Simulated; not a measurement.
# B, B3LYP5: a self-consistent calculation at fixed positions

Program: an electronic-structure code (development build), plane waves with its own PAW datasets. The system is an isolated atom, molecule or cluster in a periodic box.

## Input

Lengths are in Å, energies in eV and positions fractional. Keys for the starting density, mixing and convergence are left out.

```yaml
crystal:
  lattice:
    - [9.663537, 0.0, 0.0]
    - [0.0, 9.683152, 0.0]
    - [0.0, 0.0, 9.319839]
  atoms:
    - { symbol: B, position: [0.5, 0.5, 0.5], spin: 1.0 }
kpoints:
  mp_grid: { grid: [1, 1, 1], shift: [0, 0, 0] }
magnetization:
  spin_polarized: true
scf:
  occupations: { method: fermi_dirac, width: 0.0147 }
hamiltonian:
  pseudopotentials: { kind: paw }
  xc: b3lyp5
basis:
  ecutwfc: 420
```

## Result

- Free energy: -150.6359 eV per cell, -150.6359 eV per atom (its zero depends on the PAW datasets)
- Valence electrons: 3
- Spin: collinear
- Total spin moment of the cell: about 1.0 μB

Electrons near each atom are the smooth valence density's integral over a sphere (radii in Å: B 1.15). The spheres may overlap, only waves up to 11 Å⁻¹ are summed, and the values aren't ionic charges. The spin moments are the program's own, from other spheres that don't overlap.

| Atom | Electrons | Spin moment, μB |
|---|---|---|
| B 1 | 1.89 | 1.00 |

Long-wave Fourier components of the smooth valence density, as its integral over the cell times exp(-iG·r), in electrons:

| h k l | d, Å | Re | Im |
|---|---|---|---|
| 0 1 0 | 9.683 | -2.71 | 0.00 |
| 1 0 0 | 9.664 | -2.71 | 0.00 |
| 0 0 1 | 9.320 | -2.70 | 0.00 |
| 1 1 0 | 6.840 | 2.37 | 0.00 |
| 1 -1 0 | 6.840 | 2.54 | 0.00 |
| 0 1 1 | 6.715 | 2.37 | 0.00 |
| 0 1 -1 | 6.715 | 2.52 | 0.00 |
| 1 0 1 | 6.708 | 2.38 | 0.00 |
| 1 0 -1 | 6.708 | 2.52 | 0.00 |
| 1 1 1 | 5.514 | -2.02 | 0.00 |
| 1 1 -1 | 5.514 | -2.28 | 0.00 |
| 1 -1 1 | 5.514 | -2.30 | 0.00 |
| 1 -1 -1 | 5.514 | -2.29 | 0.00 |
| 0 2 0 | 4.842 | 2.02 | 0.00 |

This state isn't known to be the ground state.
